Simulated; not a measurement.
# Au8Sb4Cs2, a composed functional: a self-consistent calculation at fixed positions

Program: an electronic-structure code (development build), plane waves with its own PAW datasets. The cell is a known structure type with other elements put in, at an estimated volume. It was generated, and needn't be a real material.

## Input

Lengths are in Å, energies in eV and positions fractional. Keys for the starting density, mixing and convergence are left out.

```yaml
crystal:
  lattice:
    - [-4.482634, 4.482634, 4.197842]
    - [4.482634, -4.482634, 4.197842]
    - [4.482634, 4.482634, -4.197842]
  atoms:
    - { symbol: Au, position: [0.98644, 0.48644, 0.80394] }
    - { symbol: Au, position: [0.48644, 0.6825, 0.5] }
    - { symbol: Au, position: [0.6825, 0.1825, 0.19606] }
    - { symbol: Au, position: [0.1825, 0.98644, 0.5] }
    - { symbol: Au, position: [0.51356, 0.3175, 0.5] }
    - { symbol: Au, position: [0.01356, 0.51356, 0.19606] }
    - { symbol: Au, position: [0.8175, 0.01356, 0.5] }
    - { symbol: Au, position: [0.3175, 0.8175, 0.80394] }
    - { symbol: Sb, position: [0.641, 0.141, 0.782] }
    - { symbol: Sb, position: [0.141, 0.359, 0.5] }
    - { symbol: Sb, position: [0.359, 0.859, 0.218] }
    - { symbol: Sb, position: [0.859, 0.641, 0.5] }
    - { symbol: Cs, position: [0.25, 0.25, 0.0] }
    - { symbol: Cs, position: [0.75, 0.75, 0.0] }
kpoints:
  mp_grid: { grid: [3, 3, 3], shift: [0.5, 0.5, 0.5] }
magnetization:
  spin_polarized: false
scf:
  occupations: { method: fermi_dirac, width: 0.0291 }
  lower_state_search: "off"
hamiltonian:
  pseudopotentials: { kind: paw }
  xc: { exchange: r2scan, correlation: pbe }
basis:
  ecutwfc: 500
```

## Result

- Free energy: -142660.9038 eV per cell, -10190.0646 eV per atom (its zero depends on the PAW datasets)
- Energy extrapolated to zero smearing: -142660.9006 eV per cell
- Valence electrons: 230
- k-points at the start of the run: 6
- Spin: not polarised

Electrons near each atom are the smooth valence density's integral over a sphere (radii in Å: Au 1.40, Sb 1.40, Cs 1.40). The spheres may overlap, only waves up to 11 Å⁻¹ are summed, and the values aren't ionic charges.

| Atom | Electrons |
|---|---|
| Au 1 | 17.87 |
| Au 2 | 17.87 |
| Au 3 | 17.87 |
| Au 4 | 17.87 |
| Au 5 | 17.87 |
| Au 6 | 17.87 |
| Au 7 | 17.87 |
| Au 8 | 17.87 |
| Sb 9 | 13.08 |
| Sb 10 | 13.08 |
| Sb 11 | 13.08 |
| Sb 12 | 13.08 |
| Cs 13 | 6.74 |
| Cs 14 | 6.74 |

Long-wave Fourier components of the smooth valence density, as its integral over the cell times exp(-iG·r), in electrons:

| h k l | d, Å | Re | Im |
|---|---|---|---|
| 0 0 1 | 6.339 | -52.4 | 0.00 |
| 1 -1 0 | 6.339 | -52.4 | 0.00 |
| 1 -1 1 | 4.483 | -39.1 | 0.00 |
| 1 -1 -1 | 4.483 | -39.1 | 0.00 |
| 1 1 -1 | 4.198 | -22.9 | 0.00 |
| 0 1 1 | 3.618 | -11.3 | 0.00 |
| 0 1 -2 | 3.618 | 11.3 | 0.00 |
| 1 0 1 | 3.618 | 11.3 | 0.00 |
| 1 0 -2 | 3.618 | -11.3 | 0.00 |
| 1 -2 0 | 3.618 | 11.3 | 0.00 |
| 1 -2 1 | 3.618 | -11.3 | 0.00 |
| 2 -1 0 | 3.618 | -11.3 | 0.00 |
| 2 -1 -1 | 3.618 | 11.3 | 0.00 |
| 0 2 -1 | 3.500 | -6.54 | 0.00 |

This state isn't known to be the ground state.
